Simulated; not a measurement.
# CdCsCl3, PBE: a self-consistent calculation at fixed positions

Program: an electronic-structure code (development build), plane waves with its own PAW datasets. The cell is a crystal's, with a point defect. It was generated, and needn't be a real material.

## Input

Lengths are in Å, energies in eV and positions fractional. Keys for the starting density, mixing and convergence are left out.

```yaml
crystal:
  lattice:
    - [5.311315, -0.058611, -0.035709]
    - [-0.058611, 5.249431, -0.102679]
    - [-0.035709, -0.102679, 5.24519]
  atoms:
    - { symbol: Cd, position: [0.997317, 0.001461, 0.000308] }
    - { symbol: Cs, position: [0.49785, 0.501056, 0.494569] }
    - { symbol: Cl, position: [0.996803, 0.506894, 0.496693] }
    - { symbol: Cl, position: [0.504899, 0.004922, 0.513232] }
    - { symbol: Cl, position: [0.509259, 0.502143, 0.999435] }
kpoints:
  mp_grid: { grid: [4, 4, 4], shift: [0.0, 0.0, 0.5] }
magnetization:
  spin_polarized: false
scf:
  occupations: { method: fermi_dirac, width: 0.0631 }
  lower_state_search: "off"
hamiltonian:
  pseudopotentials: { kind: paw }
  xc: pbe
basis:
  ecutwfc: 420
```

## Result

- Free energy: -17163.0861 eV per cell, -3432.6172 eV per atom (its zero depends on the PAW datasets)
- Energy extrapolated to zero smearing: -17163.0366 eV per cell
- Valence electrons: 50
- k-points at the start of the run: 32
- Spin: not polarised

Electrons near each atom are the smooth valence density's integral over a sphere (radii in Å: Cd 1.40, Cs 1.40, Cl 1.28). The spheres may overlap, only waves up to 11 Å⁻¹ are summed, and the values aren't ionic charges.

| Atom | Electrons |
|---|---|
| Cd 1 | 18.44 |
| Cs 2 | 6.92 |
| Cl 3 | 6.21 |
| Cl 4 | 6.22 |
| Cl 5 | 6.25 |

Long-wave Fourier components of the smooth valence density, as its integral over the cell times exp(-iG·r), in electrons:

| h k l | d, Å | Re | Im |
|---|---|---|---|
| 1 0 0 | 5.310 | 5.48 | 0.82 |
| 0 1 0 | 5.245 | 5.48 | 0.03 |
| 0 0 1 | 5.242 | 5.55 | 0.13 |
| 0 1 -1 | 3.783 | 15.0 | -0.74 |
| 1 -1 0 | 3.775 | 15.0 | -0.01 |
| 1 0 -1 | 3.757 | 14.9 | 0.72 |
| 1 0 1 | 3.704 | 14.8 | -0.02 |
| 1 1 0 | 3.690 | 14.8 | 0.20 |
| 0 1 1 | 3.637 | 14.7 | 0.39 |
| 1 -1 1 | 3.090 | 21.5 | 0.01 |
| 1 1 -1 | 3.072 | 21.4 | -0.14 |
| 1 -1 -1 | 3.037 | 21.2 | 0.69 |
| 1 1 1 | 2.966 | 20.8 | -0.78 |
| 2 0 0 | 2.655 | 23.2 | 0.09 |

This state isn't known to be the ground state.
